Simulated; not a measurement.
# CsTa3O10Ca2, PBE: a self-consistent calculation at fixed positions

Program: an electronic-structure code (development build), plane waves with its own PAW datasets. The cell is strained, with displaced atoms. It was generated, and needn't be a real material.

## Input

Lengths are in Å, energies in eV and positions fractional. Keys for the starting density, mixing and convergence are left out.

```yaml
crystal:
  lattice:
    - [3.9731748, 0.00278652, -0.00486664]
    - [0.00278652, 3.9386728, 0.01182773]
    - [-0.01920245, 0.04666904, 15.63439094]
  atoms:
    - { symbol: Cs, position: [0.480827, 0.50069517, 0.49415763] }
    - { symbol: Ta, position: [0.00494274, 0.00064999, 0.99704381] }
    - { symbol: Ta, position: [0.05003666, 0.97519351, 0.27452087] }
    - { symbol: Ta, position: [0.99344676, 0.0240961, 0.71979143] }
    - { symbol: O, position: [0.02746921, 0.50321464, 0.25223909] }
    - { symbol: O, position: [0.50352147, 0.98092659, 0.26025203] }
    - { symbol: O, position: [0.99469747, 0.51516232, 0.74724142] }
    - { symbol: O, position: [0.46480365, 0.99531966, 0.74656711] }
    - { symbol: O, position: [0.01602848, 0.02094083, 0.12260865] }
    - { symbol: O, position: [0.00292431, 0.00438866, 0.88181889] }
    - { symbol: O, position: [0.99475779, 0.9748719, 0.39005418] }
    - { symbol: O, position: [0.99567696, 0.00812005, 0.61007135] }
    - { symbol: Ca, position: [0.50322067, 0.51364079, 0.15043057] }
    - { symbol: Ca, position: [0.50675882, 0.51702928, 0.85564733] }
    - { symbol: O, position: [0.98447244, 0.49223441, 0.99752896] }
    - { symbol: O, position: [0.51420088, 0.0068413, 0.99808633] }
kpoints:
  mp_grid: { grid: [5, 5, 2], shift: [0.0, 0.0, 0.5] }
magnetization:
  spin_polarized: false
scf:
  occupations: { method: gaussian, width: 0.0501 }
  lower_state_search: "off"
hamiltonian:
  pseudopotentials: { kind: paw }
  xc: pbe
basis:
  ecutwfc: 420
```

## Result

- Free energy: -44795.8110 eV per cell, -2799.7382 eV per atom (its zero depends on the PAW datasets)
- Energy extrapolated to zero smearing: -44795.8110 eV per cell
- Valence electrons: 128
- k-points at the start of the run: 25
- Spin: not polarised

Electrons near each atom are the smooth valence density's integral over a sphere (radii in Å: Cs 1.40, Ta 1.40, O 0.95, Ca 1.40). The spheres may overlap, only waves up to 11 Å⁻¹ are summed, and the values aren't ionic charges.

| Atom | Electrons |
|---|---|
| Cs 1 | 6.69 |
| Ta 2 | 12.37 |
| Ta 3 | 12.21 |
| Ta 4 | 12.19 |
| O 5 | 5.81 |
| O 6 | 5.84 |
| O 7 | 5.77 |
| O 8 | 5.77 |
| O 9 | 5.71 |
| O 10 | 5.81 |
| O 11 | 5.70 |
| O 12 | 5.80 |
| Ca 13 | 8.33 |
| Ca 14 | 8.31 |
| O 15 | 5.81 |
| O 16 | 5.80 |

Long-wave Fourier components of the smooth valence density, as its integral over the cell times exp(-iG·r), in electrons:

| h k l | d, Å | Re | Im |
|---|---|---|---|
| 0 0 1 | 15.634 | 22.0 | -0.34 |
| 0 0 2 | 7.817 | -16.2 | 1.18 |
| 0 0 3 | 5.211 | 10.3 | 1.82 |
| 1 0 0 | 3.973 | 27.3 | -3.75 |
| 0 1 0 | 3.939 | 27.3 | 1.98 |
| 0 0 4 | 3.909 | 24.8 | 3.44 |
| 1 0 -1 | 3.853 | 4.72 | 0.28 |
| 1 0 1 | 3.849 | -1.40 | 2.05 |
| 0 1 1 | 3.825 | 3.89 | -0.38 |
| 0 1 -1 | 3.814 | -1.62 | -1.19 |
| 1 0 -2 | 3.545 | -4.59 | 4.99 |
| 1 0 2 | 3.538 | -4.15 | 2.66 |
| 0 1 2 | 3.526 | -6.91 | -2.36 |
| 0 1 -2 | 3.509 | -1.88 | -1.91 |

This state isn't known to be the ground state.
